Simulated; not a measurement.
# O2Co2Ba6, r2SCAN: a self-consistent calculation at fixed positions

Program: an electronic-structure code (development build), plane waves with its own PAW datasets. The cell is a known structure type with other elements put in, at an estimated volume. It was generated, and needn't be a real material.

## Input

Lengths are in Å, energies in eV and positions fractional. Keys for the starting density, mixing and convergence are left out.

```yaml
crystal:
  lattice:
    - [10.67669693, 0.0, 0.0]
    - [0.0, 5.33834846, 0.0]
    - [0.0, 0.0, 5.33834846]
  atoms:
    - { symbol: O, position: [0.25, 0.5, 0.5], spin: 0.0 }
    - { symbol: O, position: [0.75, 0.5, 0.5], spin: 0.0 }
    - { symbol: Co, position: [0.0, 0.0, 0.0], spin: 3.0 }
    - { symbol: Co, position: [0.5, 0.0, 0.0], spin: -3.0 }
    - { symbol: Ba, position: [0.0, 0.5, 0.5], spin: 0.0 }
    - { symbol: Ba, position: [0.5, 0.5, 0.5], spin: 0.0 }
    - { symbol: Ba, position: [0.25, 0.0, 0.5], spin: 0.0 }
    - { symbol: Ba, position: [0.75, 0.0, 0.5], spin: 0.0 }
    - { symbol: Ba, position: [0.25, 0.5, 0.0], spin: 0.0 }
    - { symbol: Ba, position: [0.75, 0.5, 0.0], spin: 0.0 }
kpoints:
  mp_grid: { grid: [2, 4, 4], shift: [0.5, 0.0, 0.0] }
magnetization:
  spin_polarized: true
scf:
  occupations: { method: fermi_dirac, width: 0.064 }
hamiltonian:
  pseudopotentials: { kind: paw }
  xc: r2scan
basis:
  ecutwfc: 500
```

## Result

- Free energy: -47189.8518 eV per cell, -4718.9852 eV per atom (its zero depends on the PAW datasets)
- Energy extrapolated to zero smearing: -47189.8155 eV per cell
- Valence electrons: 106
- k-points at the start of the run: 6
- Spin: collinear
- Total spin moment of the cell: about 0.0 μB

Electrons near each atom are the smooth valence density's integral over a sphere (radii in Å: O 0.95, Co 1.39, Ba 1.40). The spheres may overlap, only waves up to 11 Å⁻¹ are summed, and the values aren't ionic charges. The spin moments are the program's own, from other spheres that don't overlap.

| Atom | Electrons | Spin moment, μB |
|---|---|---|
| O 1 | 5.68 | 0.00 |
| O 2 | 5.68 | 0.00 |
| Co 3 | 15.95 | 1.84 |
| Co 4 | 15.95 | -1.84 |
| Ba 5 | 7.43 | -0.09 |
| Ba 6 | 7.43 | 0.09 |
| Ba 7 | 7.42 | 0.00 |
| Ba 8 | 7.42 | 0.00 |
| Ba 9 | 7.42 | 0.00 |
| Ba 10 | 7.42 | 0.00 |

Long-wave Fourier components of the smooth valence density, as its integral over the cell times exp(-iG·r), in electrons:

| h k l | d, Å | Re | Im |
|---|---|---|---|
| 2 0 0 | 5.338 | 6.10 | 0.00 |
| 0 0 1 | 5.338 | 6.11 | 0.00 |
| 0 1 0 | 5.338 | 6.11 | 0.00 |
| 2 0 1 | 3.775 | 28.5 | 0.00 |
| 2 0 -1 | 3.775 | 28.5 | 0.00 |
| 2 1 0 | 3.775 | 28.5 | 0.00 |
| 2 -1 0 | 3.775 | 28.5 | 0.00 |
| 0 1 1 | 3.775 | 28.5 | 0.00 |
| 0 1 -1 | 3.775 | 28.5 | 0.00 |
| 2 1 1 | 3.082 | 37.2 | 0.00 |
| 2 1 -1 | 3.082 | 37.2 | 0.00 |
| 2 -1 1 | 3.082 | 37.2 | 0.00 |
| 2 -1 -1 | 3.082 | 37.2 | 0.00 |
| 4 0 0 | 2.669 | 48.1 | 0.00 |

This state isn't known to be the ground state.
